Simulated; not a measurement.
# Ba3NiTa2O8F, r2SCAN: a self-consistent calculation at fixed positions

Program: an electronic-structure code (development build), plane waves with its own PAW datasets. The cell is a crystal's, with a point defect. It was generated, and needn't be a real material.

## Input

Lengths are in Å, energies in eV and positions fractional. Keys for the starting density, mixing and convergence are left out.

```yaml
crystal:
  lattice:
    - [5.961027, 0.045933, -0.042505]
    - [-2.94073, 5.021115, 0.033894]
    - [-0.052251, 0.017945, 7.156563]
  atoms:
    - { symbol: Ba, position: [0.343362, 0.671198, 0.659254] }
    - { symbol: Ba, position: [0.662677, 0.332254, 0.339171] }
    - { symbol: Ba, position: [0.010794, 0.00669, 0.994541] }
    - { symbol: Ni, position: [0.992551, 0.997597, 0.503125] }
    - { symbol: Ta, position: [0.338435, 0.680089, 0.168835] }
    - { symbol: Ta, position: [0.665555, 0.32742, 0.816748] }
    - { symbol: O, position: [0.498841, 0.99813, 0.002901] }
    - { symbol: O, position: [0.001239, 0.503532, 0.989849] }
    - { symbol: O, position: [0.496038, 0.491235, 9.0e-06] }
    - { symbol: F, position: [0.181613, 0.34529, 0.32653] }
    - { symbol: O, position: [0.663435, 0.83225, 0.328305] }
    - { symbol: O, position: [0.162179, 0.815683, 0.322457] }
    - { symbol: O, position: [0.333565, 0.165358, 0.669768] }
    - { symbol: O, position: [0.826478, 0.659891, 0.670319] }
    - { symbol: O, position: [0.835448, 0.171675, 0.675561] }
kpoints:
  mp_grid: { grid: [4, 4, 3], shift: [0.0, 0.5, 0.0] }
magnetization:
  spin_polarized: false
scf:
  occupations: { method: gaussian, width: 0.0253 }
  lower_state_search: "off"
hamiltonian:
  pseudopotentials: { kind: paw }
  xc: r2scan
basis:
  ecutwfc: 500
```

## Result

- Free energy: -49005.4280 eV per cell, -3267.0285 eV per atom (its zero depends on the PAW datasets)
- Energy extrapolated to zero smearing: -49005.4239 eV per cell
- Valence electrons: 129
- k-points at the start of the run: 24
- Spin: not polarised

Electrons near each atom are the smooth valence density's integral over a sphere (radii in Å: Ba 1.40, Ni 1.38, Ta 1.40, O 0.95, F 0.96). The spheres may overlap, only waves up to 11 Å⁻¹ are summed, and the values aren't ionic charges.

| Atom | Electrons |
|---|---|
| Ba 1 | 7.36 |
| Ba 2 | 7.36 |
| Ba 3 | 7.36 |
| Ni 4 | 17.53 |
| Ta 5 | 11.58 |
| Ta 6 | 11.59 |
| O 7 | 5.78 |
| O 8 | 5.72 |
| O 9 | 5.72 |
| F 10 | 6.79 |
| O 11 | 5.69 |
| O 12 | 5.71 |
| O 13 | 5.71 |
| O 14 | 5.72 |
| O 15 | 5.73 |

Long-wave Fourier components of the smooth valence density, as its integral over the cell times exp(-iG·r), in electrons:

| h k l | d, Å | Re | Im |
|---|---|---|---|
| 0 0 1 | 7.156 | -6.84 | 0.42 |
| 1 0 0 | 5.167 | 5.32 | -0.55 |
| 1 -1 0 | 5.096 | 6.02 | 0.92 |
| 0 1 0 | 5.044 | 5.91 | -0.22 |
| 1 0 -1 | 4.209 | -3.61 | -2.23 |
| 1 -1 -1 | 4.181 | -32.9 | -0.75 |
| 1 0 1 | 4.169 | -32.8 | -0.86 |
| 0 1 1 | 4.133 | -3.57 | 0.86 |
| 1 -1 1 | 4.122 | -5.40 | -0.62 |
| 0 1 -1 | 4.112 | -31.2 | -0.31 |
| 0 0 2 | 3.578 | 3.51 | -0.27 |
| 2 -1 0 | 2.980 | 23.6 | 0.26 |
| 1 0 -2 | 2.955 | 21.5 | -1.18 |
| 1 -1 -2 | 2.949 | 9.43 | 0.47 |

This state isn't known to be the ground state.
